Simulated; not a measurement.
# V4Ir4, r2SCAN: a self-consistent calculation at fixed positions

Program: an electronic-structure code (development build), plane waves with its own PAW datasets. The cell is disordered. It was generated, and needn't be a real material.

## Input

Lengths are in Å, energies in eV and positions fractional. Keys for the starting density, mixing and convergence are left out.

```yaml
crystal:
  lattice:
    - [4.161631, -0.767414, -0.135254]
    - [0.87608, 4.335609, -0.200088]
    - [0.951974, 0.356683, 5.172353]
  atoms:
    - { symbol: V, position: [0.864073, 0.327675, 0.398964] }
    - { symbol: V, position: [0.955593, 0.151972, 0.826577] }
    - { symbol: V, position: [0.464796, 0.275614, 0.111423] }
    - { symbol: V, position: [0.5834, 0.764376, 0.248327] }
    - { symbol: Ir, position: [0.199322, 0.709855, 0.974044] }
    - { symbol: Ir, position: [0.35655, 0.457504, 0.599232] }
    - { symbol: Ir, position: [0.729519, 0.637907, 0.822684] }
    - { symbol: Ir, position: [0.029577, 0.824753, 0.457846] }
kpoints:
  mp_grid: { grid: [4, 4, 4], shift: [0.0, 0.5, 0.0] }
magnetization:
  spin_polarized: false
scf:
  occupations: { method: fermi_dirac }
  lower_state_search: "off"
hamiltonian:
  pseudopotentials: { kind: paw }
  xc: r2scan
basis:
  ecutwfc: 500
```

## Result

- Free energy: -59454.1717 eV per cell, -7431.7715 eV per atom (its zero depends on the PAW datasets)
- Energy extrapolated to zero smearing: -59454.0569 eV per cell
- Valence electrons: 120
- k-points at the start of the run: 32
- Spin: not polarised

Electrons near each atom are the smooth valence density's integral over a sphere (radii in Å: V 1.40, Ir 1.40). The spheres may overlap, only waves up to 11 Å⁻¹ are summed, and the values aren't ionic charges.

| Atom | Electrons |
|---|---|
| V 1 | 13.33 |
| V 2 | 13.31 |
| V 3 | 13.12 |
| V 4 | 13.63 |
| Ir 5 | 17.26 |
| Ir 6 | 17.29 |
| Ir 7 | 17.66 |
| Ir 8 | 17.17 |

Long-wave Fourier components of the smooth valence density, as the integral over the cell of the density times exp(-iG·r), in electrons:

| h k l | d, Å | Re | Im |
|---|---|---|---|
| 0 0 1 | 5.216 | -0.15 | 4.47 |
| 0 1 0 | 4.420 | -18.1 | 13.3 |
| 1 0 0 | 4.196 | 4.65 | 1.60 |
| 1 0 1 | 3.505 | -8.45 | 8.09 |
| 0 1 1 | 3.469 | 2.80 | -3.74 |
| 0 1 -1 | 3.283 | 2.51 | 10.3 |
| 1 0 -1 | 3.075 | -10.7 | -12.0 |
| 1 1 0 | 3.060 | 16.2 | 3.62 |
| 1 -1 0 | 3.027 | 10.6 | -0.15 |
| 1 1 1 | 2.811 | -2.30 | 2.45 |
| 1 -1 1 | 2.686 | -8.18 | 8.18 |
| 0 0 2 | 2.608 | 4.78 | 11.5 |
| 1 -1 -1 | 2.554 | -0.12 | -11.8 |
| 1 1 -1 | 2.495 | -3.62 | -6.41 |

This state isn't known to be the ground state.
